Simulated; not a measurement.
# Si3Ca3O12Ho6, a composed functional: a self-consistent calculation at fixed positions

Program: an electronic-structure code (development build), plane waves with its own PAW datasets. The cell is a slab in vacuum. It was generated, and needn't be a real material.

## Input

Lengths are in Å, energies in eV and positions fractional. Keys for the starting density, mixing and convergence are left out.

```yaml
crystal:
  lattice:
    - [6.985828, 0.0, 0.0]
    - [-0.004717, 5.491542, 0.0]
    - [0.0, 0.0, 16.79532]
  atoms:
    - { symbol: Si, position: [0.58414, 0.618867, 0.132358] }
    - { symbol: Si, position: [0.08534, 0.12586, 0.293319] }
    - { symbol: Si, position: [0.578095, 0.606623, 0.457903] }
    - { symbol: Ca, position: [0.10699, 0.586626, 0.126974] }
    - { symbol: Ca, position: [0.569132, 0.12509, 0.298417] }
    - { symbol: Ca, position: [0.07578, 0.618385, 0.456465] }
    - { symbol: O, position: [0.953075, 0.270786, 0.029001] }
    - { symbol: O, position: [0.437714, 0.803945, 0.189883] }
    - { symbol: O, position: [0.95403, 0.336131, 0.350208] }
    - { symbol: O, position: [0.224908, 0.925636, 0.030326] }
    - { symbol: O, position: [0.731159, 0.419766, 0.197582] }
    - { symbol: O, position: [0.237118, 0.956572, 0.356319] }
    - { symbol: O, position: [0.455323, 0.40046, 0.07152] }
    - { symbol: O, position: [0.941317, 0.944403, 0.238822] }
    - { symbol: O, position: [0.443778, 0.449674, 0.400853] }
    - { symbol: O, position: [0.717415, 0.781588, 0.07537] }
    - { symbol: O, position: [0.21763, 0.315261, 0.233018] }
    - { symbol: O, position: [0.731875, 0.843806, 0.393872] }
    - { symbol: Ho, position: [0.339429, 0.101802, 0.13808] }
    - { symbol: Ho, position: [0.833743, 0.620538, 0.29797] }
    - { symbol: Ho, position: [0.312169, 0.115231, 0.461879] }
    - { symbol: Ho, position: [0.821653, 0.093202, 0.145071] }
    - { symbol: Ho, position: [0.323906, 0.644095, 0.286302] }
    - { symbol: Ho, position: [0.817657, 0.138099, 0.462353] }
kpoints:
  mp_grid: { grid: [3, 4, 1], shift: [0.0, 0.5, 0.0] }
magnetization:
  spin_polarized: false
scf:
  occupations: { method: fermi_dirac }
  lower_state_search: "off"
hamiltonian:
  pseudopotentials: { kind: paw }
  xc: { exchange: { rpw86: 0.7, pbe: 0.3 }, correlation: lda }
basis:
  ecutwfc: 420
```

## Result

- Free energy: -83140.2616 eV per cell, -3464.1776 eV per atom (its zero depends on the PAW datasets)
- Energy extrapolated to zero smearing: -83138.6637 eV per cell
- Valence electrons: 240
- k-points at the start of the run: 6
- Spin: not polarised

Electrons near each atom are the smooth valence density's integral over a sphere (radii in Å: Si 1.40, Ca 1.40, O 0.95, Ho 1.40). The spheres may overlap, only waves up to 11 Å⁻¹ are summed, and the values aren't ionic charges.

| Atom | Electrons |
|---|---|
| Si 1 | 5.64 |
| Si 2 | 5.79 |
| Si 3 | 4.46 |
| Ca 4 | 8.47 |
| Ca 5 | 8.64 |
| Ca 6 | 8.57 |
| O 7 | 5.36 |
| O 8 | 5.99 |
| O 9 | 5.89 |
| O 10 | 5.41 |
| O 11 | 5.85 |
| O 12 | 5.89 |
| O 13 | 5.67 |
| O 14 | 5.96 |
| O 15 | 5.91 |
| O 16 | 5.80 |
| O 17 | 5.91 |
| O 18 | 5.81 |
| Ho 19 | 19.57 |
| Ho 20 | 19.68 |
| Ho 21 | 19.27 |
| Ho 22 | 19.51 |
| Ho 23 | 19.61 |
| Ho 24 | 19.22 |

Long-wave Fourier components of the smooth valence density, as its integral over the cell times exp(-iG·r), in electrons:

| h k l | d, Å | Re | Im |
|---|---|---|---|
| 0 0 1 | 16.795 | -21.3 | -155 |
| 0 0 2 | 8.398 | -8.82 | 0.12 |
| 1 0 0 | 6.986 | 3.81 | -4.37 |
| 1 0 1 | 6.450 | -3.89 | -1.27 |
| 1 0 -1 | 6.450 | -2.09 | -2.45 |
| 0 0 3 | 5.598 | -27.3 | -38.2 |
| 0 1 0 | 5.492 | 22.0 | -15.9 |
| 1 0 2 | 5.370 | 3.04 | 1.74 |
| 1 0 -2 | 5.370 | 5.93 | -8.07 |
| 0 1 1 | 5.220 | 2.05 | -0.81 |
| 0 1 -1 | 5.220 | -0.73 | 7.70 |
| 0 1 2 | 4.596 | 10.7 | -43.9 |
| 0 1 -2 | 4.596 | 35.9 | -9.89 |
| 1 0 3 | 4.369 | 3.28 | 1.94 |

This state isn't known to be the ground state.
